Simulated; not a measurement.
# Cu4EuPb2, a composed functional: a self-consistent calculation at fixed positions

Program: an electronic-structure code (development build), plane waves with its own PAW datasets. The cell is a known structure type with other elements put in, then strained and with its atoms displaced. It was generated, and needn't be a real material.

## Input

Lengths are in Å, energies in eV and positions fractional. Keys for the starting density, mixing and convergence are left out.

```yaml
crystal:
  lattice:
    - [4.428138, 0.01481, -0.001708]
    - [-2.201244, 3.839467, 0.00049]
    - [-2.212945, 1.27411, 8.093409]
  atoms:
    - { symbol: Cu, position: [0.468419, 0.594782, 0.318656] }
    - { symbol: Cu, position: [0.612619, 0.467854, 0.670544] }
    - { symbol: Cu, position: [0.080589, 0.756036, 0.404383] }
    - { symbol: Cu, position: [0.816726, 0.100358, 0.570663] }
    - { symbol: Eu, position: [0.929432, 0.085487, 0.984328] }
    - { symbol: Pb, position: [0.263998, 0.704365, 0.7888] }
    - { symbol: Pb, position: [0.724272, 0.20249, 0.244932] }
kpoints:
  mp_grid: { grid: [5, 5, 3], shift: [0.0, 0.5, 0.5] }
magnetization:
  spin_polarized: false
scf:
  occupations: { method: fermi_dirac }
  lower_state_search: "off"
hamiltonian:
  pseudopotentials: { kind: paw }
  xc: { exchange: b88, correlation: lyp }
basis:
  ecutwfc: 420
```

## Result

- Free energy: -59185.0603 eV per cell, -8455.0086 eV per atom (its zero depends on the PAW datasets)
- Energy extrapolated to zero smearing: -59184.8180 eV per cell
- Valence electrons: 121
- k-points at the start of the run: 38
- Spin: not polarised

Electrons near each atom are the smooth valence density's integral over a sphere (radii in Å: Cu 1.40, Eu 1.40, Pb 1.40). The spheres may overlap, only waves up to 11 Å⁻¹ are summed, and the values aren't ionic charges.

| Atom | Electrons |
|---|---|
| Cu 1 | 18.74 |
| Cu 2 | 18.56 |
| Cu 3 | 18.52 |
| Cu 4 | 18.49 |
| Eu 5 | 14.93 |
| Pb 6 | 12.34 |
| Pb 7 | 12.37 |

Long-wave Fourier components of the smooth valence density, as its integral over the cell times exp(-iG·r), in electrons:

| h k l | d, Å | Re | Im |
|---|---|---|---|
| 0 0 1 | 8.093 | -29.1 | -1.87 |
| 0 0 2 | 4.046 | -9.75 | 7.52 |
| 1 0 0 | 3.801 | 0.76 | 19.0 |
| 0 1 0 | 3.800 | -5.37 | 6.39 |
| 1 -1 -1 | 3.780 | -0.11 | 6.85 |
| 1 0 -1 | 3.670 | 10.1 | -7.57 |
| 0 1 1 | 3.667 | 17.3 | -11.5 |
| 1 -1 0 | 3.649 | -0.78 | 14.1 |
| 0 1 -1 | 3.249 | 1.19 | -9.67 |
| 1 0 1 | 3.249 | -1.72 | -7.10 |
| 1 -1 -2 | 3.238 | 1.10 | 14.1 |
| 1 0 -2 | 3.017 | 3.65 | -1.42 |
| 0 1 2 | 3.015 | -0.87 | -13.3 |
| 1 -1 1 | 3.005 | 6.63 | 9.95 |

This state isn't known to be the ground state.
